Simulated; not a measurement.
# Ir3Hf, a composed functional: a self-consistent calculation at fixed positions

Program: an electronic-structure code (development build), plane waves with its own PAW datasets. The cell matches entry 1537853 of the Crystallography Open Database, at 0.966 times its volume per atom.

## Input

Lengths are in Å, energies in eV and positions fractional. Keys for the starting density, mixing and convergence are left out.

```yaml
crystal:
  lattice:
    - [3.889204, 0.0, 0.0]
    - [0.0, 3.889204, 0.0]
    - [0.0, 0.0, 3.889204]
  atoms:
    - { symbol: Ir, position: [0.0, 0.5, 0.5] }
    - { symbol: Ir, position: [0.5, 0.0, 0.5] }
    - { symbol: Ir, position: [0.5, 0.5, 0.0] }
    - { symbol: Hf, position: [0.0, 0.0, 0.0] }
kpoints:
  mp_grid: { grid: [5, 5, 5], shift: [0.5, 0.5, 0.5] }
magnetization:
  spin_polarized: false
scf:
  occupations: { method: cold, width: 0.0117 }
  lower_state_search: "off"
hamiltonian:
  pseudopotentials: { kind: paw }
  xc: { exchange: r2scan, correlation: pbe }
basis:
  ecutwfc: 500
```

## Result

- Free energy: -51574.2714 eV per cell, -12893.5678 eV per atom (its zero depends on the PAW datasets)
- Energy extrapolated to zero smearing: -51574.2712 eV per cell
- Valence electrons: 77
- k-points at the start of the run: 10
- Spin: not polarised

Electrons near each atom are the smooth valence density's integral over a sphere (radii in Å: Ir 1.40, Hf 1.40). The spheres may overlap, only waves up to 11 Å⁻¹ are summed, and the values aren't ionic charges.

| Atom | Electrons |
|---|---|
| Ir 1 | 16.29 |
| Ir 2 | 16.29 |
| Ir 3 | 16.29 |
| Hf 4 | 24.43 |

Long-wave Fourier components of the smooth valence density, as its integral over the cell times exp(-iG·r), in electrons:

| h k l | d, Å | Re | Im |
|---|---|---|---|
| 0 0 1 | 3.889 | 7.89 | 0.00 |
| 0 1 0 | 3.889 | 7.89 | 0.00 |
| 1 0 0 | 3.889 | 7.89 | 0.00 |
| 0 1 1 | 2.750 | 7.28 | 0.00 |
| 0 1 -1 | 2.750 | 7.28 | 0.00 |
| 1 0 1 | 2.750 | 7.28 | 0.00 |
| 1 0 -1 | 2.750 | 7.28 | 0.00 |
| 1 1 0 | 2.750 | 7.28 | 0.00 |
| 1 -1 0 | 2.750 | 7.28 | 0.00 |
| 1 1 1 | 2.245 | 34.4 | 0.00 |
| 1 1 -1 | 2.245 | 34.4 | 0.00 |
| 1 -1 1 | 2.245 | 34.4 | 0.00 |
| 1 -1 -1 | 2.245 | 34.4 | 0.00 |
| 0 0 2 | 1.945 | 27.9 | 0.00 |

This state isn't known to be the ground state.
